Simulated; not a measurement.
# DyAu3B, PBE: a self-consistent calculation at fixed positions

Program: an electronic-structure code (development build), plane waves with its own PAW datasets. The cell is a known structure type with other elements put in, then strained and with its atoms displaced. It was generated, and needn't be a real material.

## Input

Lengths are in Å, energies in eV and positions fractional. Keys for the starting density, mixing and convergence are left out.

```yaml
crystal:
  lattice:
    - [4.279897, 0.097868, 0.138593]
    - [0.097868, 4.329142, 0.000429]
    - [0.138593, 0.000429, 4.317869]
  atoms:
    - { symbol: Dy, position: [0.950192, 0.999307, 0.982879] }
    - { symbol: Au, position: [0.977102, 0.490168, 0.442172] }
    - { symbol: Au, position: [0.519232, 0.009181, 0.405482] }
    - { symbol: Au, position: [0.464685, 0.493281, 0.020097] }
    - { symbol: B, position: [0.494143, 0.481793, 0.531098] }
kpoints:
  mp_grid: { grid: [4, 4, 4], shift: [0.5, 0.5, 0.0] }
magnetization:
  spin_polarized: false
scf:
  occupations: { method: fermi_dirac }
  lower_state_search: "off"
hamiltonian:
  pseudopotentials: { kind: paw }
  xc: pbe
basis:
  ecutwfc: 420
```

## Result

- Free energy: -50205.5597 eV per cell, -10041.1119 eV per atom (its zero depends on the PAW datasets)
- Energy extrapolated to zero smearing: -50205.1373 eV per cell
- Valence electrons: 80
- k-points at the start of the run: 32
- Spin: not polarised

Electrons near each atom are the smooth valence density's integral over a sphere (radii in Å: Dy 1.40, Au 1.40, B 1.15). The spheres may overlap, only waves up to 11 Å⁻¹ are summed, and the values aren't ionic charges.

| Atom | Electrons |
|---|---|
| Dy 1 | 18.10 |
| Au 2 | 18.19 |
| Au 3 | 18.23 |
| Au 4 | 18.25 |
| B 5 | 3.26 |

Long-wave Fourier components of the smooth valence density, as its integral over the cell times exp(-iG·r), in electrons:

| h k l | d, Å | Re | Im |
|---|---|---|---|
| 0 1 0 | 4.326 | -1.33 | -2.57 |
| 0 0 1 | 4.311 | 2.03 | -13.4 |
| 1 0 0 | 4.270 | -1.76 | 5.37 |
| 1 0 1 | 3.136 | 1.50 | 3.49 |
| 1 1 0 | 3.110 | 1.76 | 7.15 |
| 0 1 -1 | 3.057 | 4.32 | 0.89 |
| 0 1 1 | 3.050 | 2.94 | 1.05 |
| 1 -1 0 | 2.972 | 1.60 | 5.60 |
| 1 0 -1 | 2.941 | 0.12 | -6.03 |
| 1 1 1 | 2.579 | 36.8 | 15.6 |
| 1 -1 1 | 2.502 | 35.8 | 14.4 |
| 1 1 -1 | 2.470 | 34.8 | -2.63 |
| 1 -1 -1 | 2.396 | 34.3 | -3.41 |
| 0 2 0 | 2.163 | 33.8 | 0.96 |

This state isn't known to be the ground state.
